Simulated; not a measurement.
# LiSnNa2S4, r2SCAN: a self-consistent calculation at fixed positions

Program: an electronic-structure code (development build), plane waves with its own PAW datasets. The cell is a known structure type with other elements put in, at an estimated volume. It was generated, and needn't be a real material.

## Input

Lengths are in Å, energies in eV and positions fractional. Keys for the starting density, mixing and convergence are left out.

```yaml
crystal:
  lattice:
    - [4.520971, 4.588673, 0.0]
    - [4.520971, -4.588673, 0.0]
    - [4.527887, 0.0, -4.554842]
  atoms:
    - { symbol: Li, position: [0.0054, 0.9946, 0.5] }
    - { symbol: Sn, position: [0.25505, 0.74495, 0.0] }
    - { symbol: Na, position: [0.7966, 0.2034, 0.0] }
    - { symbol: Na, position: [0.5373, 0.4627, 0.5] }
    - { symbol: S, position: [0.6156, 0.8502, 0.9741] }
    - { symbol: S, position: [0.1498, 0.3844, 0.0259] }
    - { symbol: S, position: [0.3335, 0.0803, 0.5618] }
    - { symbol: S, position: [0.9197, 0.6665, 0.4382] }
kpoints:
  mp_grid: { grid: [4, 4, 4], shift: [0.5, 0.5, 0.0] }
magnetization:
  spin_polarized: false
scf:
  occupations: { method: methfessel_paxton, width: 0.1867 }
  lower_state_search: "off"
hamiltonian:
  pseudopotentials: { kind: paw }
  xc: r2scan
basis:
  ecutwfc: 500
```

## Result

- Free energy: -12850.7806 eV per cell, -1606.3476 eV per atom (its zero depends on the PAW datasets)
- Energy extrapolated to zero smearing: -12850.7740 eV per cell
- Valence electrons: 59
- k-points at the start of the run: 22
- Spin: not polarised

Electrons near each atom are the smooth valence density's integral over a sphere (radii in Å: Li 1.40, Sn 1.40, Na 1.40, S 1.32). The spheres may overlap, only waves up to 11 Å⁻¹ are summed, and the values aren't ionic charges.

| Atom | Electrons |
|---|---|
| Li 1 | 2.83 |
| Sn 2 | 12.59 |
| Na 3 | 8.25 |
| Na 4 | 8.41 |
| S 5 | 5.37 |
| S 6 | 5.37 |
| S 7 | 5.37 |
| S 8 | 5.37 |

Long-wave Fourier components of the smooth valence density, as its integral over the cell times exp(-iG·r), in electrons:

| h k l | d, Å | Re | Im |
|---|---|---|---|
| 0 1 1 | 5.262 | 6.11 | 7.91 |
| 1 0 1 | 5.262 | 6.11 | -7.91 |
| 0 1 0 | 5.256 | -2.36 | 4.42 |
| 1 0 0 | 5.256 | -2.36 | -4.42 |
| 1 -1 0 | 4.589 | -7.23 | 1.23 |
| 0 0 1 | 4.555 | 8.70 | 0.00 |
| 1 1 1 | 4.521 | 8.64 | 0.00 |
| 1 -1 1 | 3.233 | -21.6 | 19.0 |
| 1 -1 -1 | 3.233 | -21.6 | 19.0 |
| 2 0 1 | 3.220 | -22.9 | -3.92 |
| 0 2 1 | 3.220 | -22.9 | 3.92 |
| 1 1 2 | 3.211 | 13.3 | 0.00 |
| 1 1 0 | 3.206 | 13.2 | 0.00 |
| 1 -2 -1 | 2.762 | -0.76 | -2.03 |

This state isn't known to be the ground state.
